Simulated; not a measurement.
# N7Cl7Sr14, a composed functional: a self-consistent calculation at fixed positions

Program: an electronic-structure code (development build), plane waves with its own PAW datasets. The cell is a slab in vacuum. It was generated, and needn't be a real material.

## Input

Lengths are in Å, energies in eV and positions fractional. Keys for the starting density, mixing and convergence are left out.

```yaml
crystal:
  lattice:
    - [7.352245, 0.0, 0.0]
    - [-1.054522, -3.756563, 0.0]
    - [0.0, 0.0, 36.058388]
  atoms:
    - { symbol: "N", position: [0.431405, 0.896721, 0.084266] }
    - { symbol: "N", position: [0.332522, 0.344101, 0.173741] }
    - { symbol: "N", position: [0.281874, 0.806593, 0.264635] }
    - { symbol: "N", position: [0.20275, 0.328541, 0.355923] }
    - { symbol: "N", position: [0.124651, 0.807589, 0.448205] }
    - { symbol: "N", position: [0.04709, 0.264291, 0.545215] }
    - { symbol: "N", position: [0.951512, 0.706102, 0.637446] }
    - { symbol: Cl, position: [0.957698, 0.145059, 0.031884] }
    - { symbol: Cl, position: [0.877874, 0.576932, 0.124452] }
    - { symbol: Cl, position: [0.810074, 0.066811, 0.223782] }
    - { symbol: Cl, position: [0.741795, 0.562918, 0.315985] }
    - { symbol: Cl, position: [0.658253, 0.043288, 0.402906] }
    - { symbol: Cl, position: [0.585592, 0.539053, 0.491144] }
    - { symbol: Cl, position: [0.475144, 0.916143, 0.585915] }
    - { symbol: Sr, position: [0.648807, 0.523497, 0.058492] }
    - { symbol: Sr, position: [0.578, 0.966455, 0.152078] }
    - { symbol: Sr, position: [0.478451, 0.4889, 0.233538] }
    - { symbol: Sr, position: [0.407799, 0.955591, 0.331539] }
    - { symbol: Sr, position: [0.318765, 0.339611, 0.422274] }
    - { symbol: Sr, position: [0.251256, 0.851367, 0.522853] }
    - { symbol: Sr, position: [0.161409, 0.301248, 0.614685] }
    - { symbol: Sr, position: [0.303551, 0.810004, 0.01304] }
    - { symbol: Sr, position: [0.218893, 0.26794, 0.100076] }
    - { symbol: Sr, position: [0.125262, 0.733994, 0.200019] }
    - { symbol: Sr, position: [0.067234, 0.208854, 0.290148] }
    - { symbol: Sr, position: [0.986467, 0.702128, 0.380986] }
    - { symbol: Sr, position: [0.899565, 0.180184, 0.47925] }
    - { symbol: Sr, position: [0.835029, 0.618016, 0.571585] }
kpoints:
  mp_grid: { grid: [3, 5, 1], shift: [0.0, 0.0, 0.0] }
magnetization:
  spin_polarized: false
scf:
  occupations: { method: fermi_dirac }
  lower_state_search: "off"
hamiltonian:
  pseudopotentials: { kind: paw }
  xc: { exchange: r2scan, correlation: pbesol }
basis:
  ecutwfc: 500
```

## Result

- Free energy: -60213.8470 eV per cell, -2150.4945 eV per atom (its zero depends on the PAW datasets)
- Energy extrapolated to zero smearing: -60213.6669 eV per cell
- Valence electrons: 224
- k-points at the start of the run: 8
- Spin: not polarised

Electrons near each atom are the smooth valence density's integral over a sphere (radii in Å: N 1.02, Cl 1.28, Sr 1.40). The spheres may overlap, only waves up to 11 Å⁻¹ are summed, and the values aren't ionic charges.

| Atom | Electrons |
|---|---|
| N 1 | 4.74 |
| N 2 | 4.73 |
| N 3 | 4.75 |
| N 4 | 4.77 |
| N 5 | 4.70 |
| N 6 | 4.76 |
| N 7 | 4.48 |
| Cl 8 | 6.27 |
| Cl 9 | 6.30 |
| Cl 10 | 6.31 |
| Cl 11 | 6.29 |
| Cl 12 | 6.28 |
| Cl 13 | 6.28 |
| Cl 14 | 6.29 |
| Sr 15 | 8.09 |
| Sr 16 | 8.08 |
| Sr 17 | 8.22 |
| Sr 18 | 8.13 |
| Sr 19 | 8.17 |
| Sr 20 | 8.12 |
| Sr 21 | 8.08 |
| Sr 22 | 8.02 |
| Sr 23 | 8.12 |
| Sr 24 | 8.12 |
| Sr 25 | 8.12 |
| Sr 26 | 8.11 |
| Sr 27 | 8.07 |
| Sr 28 | 8.11 |

Long-wave Fourier components of the smooth valence density, as the integral over the cell of the density times exp(-iG·r), in electrons:

| h k l | d, Å | Re | Im |
|---|---|---|---|
| 0 0 1 | 36.058 | -40.8 | -88.9 |
| 0 0 2 | 18.029 | 26.2 | -33.7 |
| 0 0 3 | 12.020 | -3.90 | -0.82 |
| 0 0 4 | 9.015 | -5.80 | -25.4 |
| 0 0 5 | 7.212 | 13.6 | -7.95 |
| 1 0 0 | 7.079 | 8.82 | -24.8 |
| 1 0 1 | 6.946 | -29.4 | 12.7 |
| 1 0 -1 | 6.946 | -7.73 | -5.73 |
| 1 0 2 | 6.589 | 5.78 | 0.91 |
| 1 0 -2 | 6.589 | 4.49 | -0.17 |
| 1 0 3 | 6.099 | 9.08 | 1.73 |
| 1 0 -3 | 6.099 | 1.73 | -12.9 |
| 0 0 6 | 6.010 | -6.20 | -7.21 |
| 1 0 4 | 5.567 | -1.76 | -1.93 |

This state isn't known to be the ground state.
